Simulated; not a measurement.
# PdHfSn, a composed functional: a self-consistent calculation at fixed positions

Program: an electronic-structure code (development build), plane waves with its own PAW datasets. The cell is a crystal's, with a point defect. It was generated, and needn't be a real material.

## Input

Lengths are in Å, energies in eV and positions fractional. Keys for the starting density, mixing and convergence are left out.

```yaml
crystal:
  lattice:
    - [-0.010832, 3.114093, 3.112028]
    - [3.080092, 0.005101, 3.096095]
    - [3.089007, 3.107075, -0.003814]
  atoms:
    - { symbol: Pd, position: [0.222776, 0.282628, 0.254433], spin: 1.0 }
    - { symbol: Hf, position: [0.059433, 0.951066, 0.986028], spin: 0.0 }
    - { symbol: Sn, position: [0.488563, 0.507696, 0.474648], spin: 0.0 }
kpoints:
  mp_grid: { grid: [3, 3, 3], shift: [0, 0, 0] }
magnetization:
  spin_polarized: true
scf:
  occupations: { method: gaussian, width: 0.0122 }
hamiltonian:
  pseudopotentials: { kind: paw }
  xc: { preset: r2scan0, exx: 0.296 }
basis:
  ecutwfc: 500
```

## Result

The hybrid ran on the mesh above. Its free energy and density were then corrected to a 5×5×5 mesh, by adding the change that an r2SCAN run showed between the two meshes.

- Free energy: -28752.6968 eV per cell, -9584.2323 eV per atom (its zero depends on the PAW datasets)
- Valence electrons: 58
- k-points at the start of the run: 14
- Spin: collinear, with every site's spin moment under 0.01 μB

Electrons near each atom are the smooth valence density's integral over a sphere (radii in Å: Pd 1.40, Hf 1.40, Sn 1.40). The spheres may overlap, only waves up to 11 Å⁻¹ are summed, and the values aren't ionic charges.

| Atom | Electrons |
|---|---|
| Pd 1 | 17.92 |
| Hf 2 | 24.01 |
| Sn 3 | 12.60 |

Long-wave Fourier components of the smooth valence density, as the integral over the cell of the density times exp(-iG·r), in electrons:

| h k l | d, Å | Re | Im |
|---|---|---|---|
| 1 0 0 | 3.594 | 10.8 | -20.8 |
| 0 0 1 | 3.583 | 9.45 | -13.0 |
| 1 1 1 | 3.577 | 10.8 | 11.9 |
| 0 1 0 | 3.570 | 6.13 | -6.65 |
| 1 0 1 | 3.108 | 13.3 | -4.79 |
| 1 1 0 | 3.106 | 14.1 | -0.56 |
| 0 1 1 | 3.090 | 13.0 | 10.5 |
| 2 1 1 | 2.201 | 26.7 | -2.27 |
| 1 0 -1 | 2.197 | 26.2 | -4.86 |
| 0 1 -1 | 2.193 | 27.0 | 0.22 |
| 1 -1 0 | 2.192 | 24.0 | -4.65 |
| 1 1 2 | 2.191 | 27.1 | 2.67 |
| 1 2 1 | 2.184 | 26.3 | 2.87 |
| 2 1 0 | 1.877 | 4.59 | 1.19 |

This state isn't known to be the ground state.
